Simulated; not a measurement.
# Li4Cl4, a composed functional: a self-consistent calculation at fixed positions

Program: an electronic-structure code (development build), plane waves with its own PAW datasets. The cell is strained, with displaced atoms. It was generated, and needn't be a real material.

## Input

Lengths are in Å, energies in eV and positions fractional. Keys for the starting density, mixing and convergence are left out.

```yaml
crystal:
  lattice:
    - [-2.546765, 5.059094, 2.587259]
    - [2.557526, -2.51189, 5.149965]
    - [2.580195, 2.543921, 0.004681]
  atoms:
    - { symbol: Li, position: [0.941876, 0.984593, 0.018833] }
    - { symbol: Li, position: [0.018733, 0.528556, 0.447499] }
    - { symbol: Li, position: [0.525901, 0.750573, 0.683177] }
    - { symbol: Li, position: [0.515242, 0.231853, 0.240534] }
    - { symbol: Cl, position: [0.177174, 0.369579, 0.910902] }
    - { symbol: Cl, position: [0.243038, 0.845053, 0.427133] }
    - { symbol: Cl, position: [0.770152, 0.138176, 0.611191] }
    - { symbol: Cl, position: [0.764051, 0.6233, 0.119195] }
kpoints:
  mp_grid: { grid: [3, 3, 5], shift: [0.5, 0.0, 0.0] }
magnetization:
  spin_polarized: false
scf:
  occupations: { method: cold, width: 0.1932 }
  lower_state_search: "off"
hamiltonian:
  pseudopotentials: { kind: paw }
  xc: { exchange: rpw86, correlation: lda }
basis:
  ecutwfc: 420
```

## Result

- Free energy: -5302.4567 eV per cell, -662.8071 eV per atom (its zero depends on the PAW datasets)
- Energy extrapolated to zero smearing: -5302.4567 eV per cell
- Valence electrons: 40
- k-points at the start of the run: 23
- Spin: not polarised

Electrons near each atom are the smooth valence density's integral over a sphere (radii in Å: Li 1.40, Cl 1.28). The spheres may overlap, only waves up to 11 Å⁻¹ are summed, and the values aren't ionic charges.

| Atom | Electrons |
|---|---|
| Li 1 | 2.85 |
| Li 2 | 3.12 |
| Li 3 | 2.68 |
| Li 4 | 2.50 |
| Cl 5 | 6.32 |
| Cl 6 | 6.32 |
| Cl 7 | 6.34 |
| Cl 8 | 6.34 |

Long-wave Fourier components of the smooth valence density, as its integral over the cell times exp(-iG·r), in electrons:

| h k l | d, Å | Re | Im |
|---|---|---|---|
| 0 1 0 | 6.193 | -0.85 | 0.91 |
| 1 0 0 | 5.901 | 4.10 | 1.65 |
| 1 -1 0 | 4.662 | -2.84 | 2.17 |
| 1 1 0 | 3.967 | -0.70 | -0.06 |
| 0 0 1 | 3.473 | -0.97 | -0.82 |
| 1 0 1 | 3.454 | 2.20 | 1.56 |
| 0 1 1 | 3.104 | -1.19 | -0.74 |
| 0 2 0 | 3.097 | -2.23 | -0.94 |
| 1 -1 1 | 3.067 | 0.89 | 0.33 |
| 1 1 1 | 2.968 | -6.91 | 1.30 |
| 0 1 -1 | 2.961 | -6.67 | -3.20 |
| 2 0 0 | 2.951 | -5.93 | -1.79 |
| 1 -2 0 | 2.943 | -6.47 | -0.06 |
| 2 -1 0 | 2.847 | 0.89 | 4.06 |

This state isn't known to be the ground state.
